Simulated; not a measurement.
# Au2CuAs2S4, LDA: a self-consistent calculation at fixed positions

Program: an electronic-structure code (development build), plane waves with its own PAW datasets. The cell is a crystal's, with a point defect. It was generated, and needn't be a real material.

## Input

Lengths are in Å, energies in eV and positions fractional. Keys for the starting density, mixing and convergence are left out.

```yaml
crystal:
  lattice:
    - [3.745242, -0.106311, 0.015617]
    - [2.097301, -7.962731, -0.146102]
    - [-0.024331, -0.113465, -6.080187]
  atoms:
    - { symbol: Au, position: [0.238448, 0.632251, 0.733488] }
    - { symbol: Au, position: [0.871978, 0.35503, 0.246323] }
    - { symbol: Cu, position: [0.493368, 0.095693, 0.754299] }
    - { symbol: As, position: [0.276211, 0.540122, 0.129364] }
    - { symbol: As, position: [0.838584, 0.46123, 0.636916] }
    - { symbol: S, position: [0.465734, 0.168539, 0.362466] }
    - { symbol: S, position: [0.635158, 0.845535, 0.853937] }
    - { symbol: S, position: [0.187246, 0.772303, 0.354536] }
    - { symbol: S, position: [0.942939, 0.235467, 0.859042] }
kpoints:
  mp_grid: { grid: [5, 3, 3], shift: [0.5, 0.5, 0.5] }
magnetization:
  spin_polarized: false
scf:
  occupations: { method: fermi_dirac, width: 0.0321 }
  lower_state_search: "off"
hamiltonian:
  pseudopotentials: { kind: paw }
  xc: lda
basis:
  ecutwfc: 420
```

## Result

- Free energy: -45310.4187 eV per cell, -5034.4910 eV per atom (its zero depends on the PAW datasets)
- Energy extrapolated to zero smearing: -45310.4125 eV per cell
- Valence electrons: 111
- k-points at the start of the run: 23
- Spin: not polarised

Electrons near each atom are the smooth valence density's integral over a sphere (radii in Å: Au 1.40, Cu 1.40, As 1.40, S 1.32). The spheres may overlap, only waves up to 11 Å⁻¹ are summed, and the values aren't ionic charges.

| Atom | Electrons |
|---|---|
| Au 1 | 18.10 |
| Au 2 | 18.12 |
| Cu 3 | 19.01 |
| As 4 | 14.23 |
| As 5 | 14.39 |
| S 6 | 5.23 |
| S 7 | 5.32 |
| S 8 | 5.10 |
| S 9 | 5.49 |

Long-wave Fourier components of the smooth valence density, as its integral over the cell times exp(-iG·r), in electrons:

| h k l | d, Å | Re | Im |
|---|---|---|---|
| 0 1 0 | 7.896 | -27.7 | -11.3 |
| 0 0 1 | 6.077 | -0.52 | 17.9 |
| 0 1 1 | 4.908 | -7.66 | 14.5 |
| 0 1 -1 | 4.729 | 9.14 | -11.0 |
| 0 2 0 | 3.948 | 11.0 | -14.8 |
| 1 1 0 | 3.687 | -2.06 | 4.31 |
| 1 0 0 | 3.594 | -2.60 | -5.84 |
| 0 2 1 | 3.370 | 29.3 | 5.20 |
| 0 2 -1 | 3.254 | -27.2 | -11.1 |
| 1 1 -1 | 3.153 | 12.5 | 21.7 |
| 1 1 1 | 3.151 | -7.60 | -5.03 |
| 1 2 0 | 3.135 | -37.2 | 23.3 |
| 1 0 -1 | 3.119 | -5.94 | 7.69 |
| 1 0 1 | 3.069 | -0.76 | -22.5 |

This state isn't known to be the ground state.
